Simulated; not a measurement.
# Sr4Zn2Be6, PBE: a self-consistent calculation at fixed positions

Program: an electronic-structure code (development build), plane waves with its own PAW datasets. The cell is a known structure type with other elements put in, then strained and with its atoms displaced. It was generated, and needn't be a real material.

## Input

Lengths are in Å, energies in eV and positions fractional. Keys for the starting density, mixing and convergence are left out.

```yaml
crystal:
  lattice:
    - [6.101674, 0.032158, -0.002716]
    - [-3.022987, 5.274139, -0.018378]
    - [-0.004324, -0.036277, 9.721897]
  atoms:
    - { symbol: Sr, position: [0.325731, 0.660069, 0.0566] }
    - { symbol: Sr, position: [0.678575, 0.340387, 0.558059] }
    - { symbol: Sr, position: [0.336112, 0.667953, 0.440078] }
    - { symbol: Sr, position: [0.653061, 0.31478, 0.938982] }
    - { symbol: Zn, position: [0.000567, 0.999134, 0.998841] }
    - { symbol: Zn, position: [0.000471, 0.006913, 0.495435] }
    - { symbol: Be, position: [0.833638, 0.663271, 0.239735] }
    - { symbol: Be, position: [0.170701, 0.828094, 0.744397] }
    - { symbol: Be, position: [0.330947, 0.164496, 0.244029] }
    - { symbol: Be, position: [0.16865, 0.338004, 0.749142] }
    - { symbol: Be, position: [0.837706, 0.172768, 0.25499] }
    - { symbol: Be, position: [0.669718, 0.831193, 0.746217] }
kpoints:
  mp_grid: { grid: [4, 4, 2], shift: [0.0, 0.0, 0.0] }
magnetization:
  spin_polarized: false
scf:
  occupations: { method: fermi_dirac }
  lower_state_search: "off"
hamiltonian:
  pseudopotentials: { kind: paw }
  xc: pbe
basis:
  ecutwfc: 420
```

## Result

- Free energy: -21364.3653 eV per cell, -1780.3638 eV per atom (its zero depends on the PAW datasets)
- Energy extrapolated to zero smearing: -21364.1997 eV per cell
- Valence electrons: 76
- k-points at the start of the run: 20
- Spin: not polarised

Electrons near each atom are the smooth valence density's integral over a sphere (radii in Å: Sr 1.40, Zn 1.40, Be 1.31). The spheres may overlap, only waves up to 11 Å⁻¹ are summed, and the values aren't ionic charges.

| Atom | Electrons |
|---|---|
| Sr 1 | 8.01 |
| Sr 2 | 8.01 |
| Sr 3 | 8.01 |
| Sr 4 | 8.01 |
| Zn 5 | 10.96 |
| Zn 6 | 10.96 |
| Be 7 | 1.22 |
| Be 8 | 1.22 |
| Be 9 | 1.22 |
| Be 10 | 1.22 |
| Be 11 | 1.22 |
| Be 12 | 1.22 |

Long-wave Fourier components of the smooth valence density, as its integral over the cell times exp(-iG·r), in electrons:

| h k l | d, Å | Re | Im |
|---|---|---|---|
| 0 0 1 | 9.722 | 0.02 | -0.10 |
| 1 0 0 | 5.310 | 7.92 | -0.30 |
| 0 1 0 | 5.290 | 7.85 | -0.73 |
| 1 -1 0 | 5.261 | 7.27 | 0.59 |
| 0 0 2 | 4.861 | 33.8 | 0.80 |
| 1 0 -1 | 4.669 | 5.94 | -0.38 |
| 0 1 -1 | 4.661 | -5.83 | 0.01 |
| 1 0 1 | 4.651 | -6.99 | -1.22 |
| 1 -1 1 | 4.633 | 6.34 | -1.03 |
| 0 1 1 | 4.632 | 6.94 | -0.11 |
| 1 -1 -1 | 4.622 | -6.29 | -0.20 |
| 1 0 -2 | 3.593 | 9.53 | -0.01 |
| 0 1 -2 | 3.593 | 9.47 | -1.66 |
| 1 0 2 | 3.577 | 9.89 | -0.46 |

This state isn't known to be the ground state.
